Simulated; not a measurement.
# Ag4O4S4La4, a composed functional: a self-consistent calculation at fixed positions

Program: an electronic-structure code (development build), plane waves with its own PAW datasets. The cell is a slab in vacuum. It was generated, and needn't be a real material.

## Input

Lengths are in Å, energies in eV and positions fractional. Keys for the starting density, mixing and convergence are left out.

```yaml
crystal:
  lattice:
    - [9.843951, 0.0, 0.0]
    - [-1.586891, 5.398146, 0.0]
    - [0.0, 0.0, 18.41931]
  atoms:
    - { symbol: Ag, position: [0.441133, 0.504968, 0.087372] }
    - { symbol: Ag, position: [0.343525, 0.976848, 0.237658] }
    - { symbol: Ag, position: [0.442284, 0.00558, 0.088934] }
    - { symbol: Ag, position: [0.355094, 0.491443, 0.241805] }
    - { symbol: O, position: [0.994998, 0.301528, 0.010069] }
    - { symbol: O, position: [0.891419, 0.737788, 0.168181] }
    - { symbol: O, position: [0.991773, 0.796899, 0.012961] }
    - { symbol: O, position: [0.885405, 0.252631, 0.163847] }
    - { symbol: S, position: [0.658018, 0.378775, 0.04402] }
    - { symbol: S, position: [0.570288, 0.836354, 0.186345] }
    - { symbol: S, position: [0.2201, 0.155845, 0.135001] }
    - { symbol: S, position: [0.13341, 0.601807, 0.283697] }
    - { symbol: La, position: [0.061127, 0.590569, 0.114475] }
    - { symbol: La, position: [0.963452, 0.030954, 0.256257] }
    - { symbol: La, position: [0.823953, 0.963711, 0.071379] }
    - { symbol: La, position: [0.71935, 0.408244, 0.217054] }
kpoints:
  mp_grid: { grid: [2, 4, 1], shift: [0.0, 0.0, 0.0] }
magnetization:
  spin_polarized: false
scf:
  occupations: { method: fermi_dirac }
  lower_state_search: "off"
hamiltonian:
  pseudopotentials: { kind: paw }
  xc: { exchange: r2scan, correlation: pbesol }
basis:
  ecutwfc: 500
```

## Result

- Free energy: -61475.1121 eV per cell, -3842.1945 eV per atom (its zero depends on the PAW datasets)
- Energy extrapolated to zero smearing: -61474.9869 eV per cell
- Valence electrons: 168
- k-points at the start of the run: 6
- Spin: not polarised

Electrons near each atom are the smooth valence density's integral over a sphere (radii in Å: Ag 1.40, O 0.95, S 1.32, La 1.40). The spheres may overlap, only waves up to 11 Å⁻¹ are summed, and the values aren't ionic charges.

| Atom | Electrons |
|---|---|
| Ag 1 | 18.03 |
| Ag 2 | 18.03 |
| Ag 3 | 18.03 |
| Ag 4 | 18.02 |
| O 5 | 5.45 |
| O 6 | 5.81 |
| O 7 | 5.49 |
| O 8 | 5.80 |
| S 9 | 5.24 |
| S 10 | 5.36 |
| S 11 | 5.29 |
| S 12 | 5.30 |
| La 13 | 8.25 |
| La 14 | 8.17 |
| La 15 | 8.24 |
| La 16 | 8.20 |

Long-wave Fourier components of the smooth valence density, as the integral over the cell of the density times exp(-iG·r), in electrons:

| h k l | d, Å | Re | Im |
|---|---|---|---|
| 0 0 1 | 18.419 | 82.5 | -118 |
| 1 0 0 | 9.444 | -16.4 | -20.4 |
| 0 0 2 | 9.210 | -29.6 | -79.1 |
| 1 0 1 | 8.404 | -30.0 | 17.2 |
| 1 0 -1 | 8.404 | 13.0 | -15.1 |
| 1 0 2 | 6.594 | 5.79 | 38.2 |
| 1 0 -2 | 6.594 | 8.57 | 2.35 |
| 0 0 3 | 6.140 | -19.1 | -3.60 |
| 0 1 0 | 5.398 | -1.21 | 1.37 |
| 1 -1 0 | 5.387 | -1.33 | -0.66 |
| 0 1 1 | 5.180 | 2.69 | -0.40 |
| 0 1 -1 | 5.180 | -2.02 | -2.02 |
| 1 -1 1 | 5.170 | 0.45 | -0.41 |
| 1 -1 -1 | 5.170 | 0.04 | -3.64 |

This state isn't known to be the ground state.
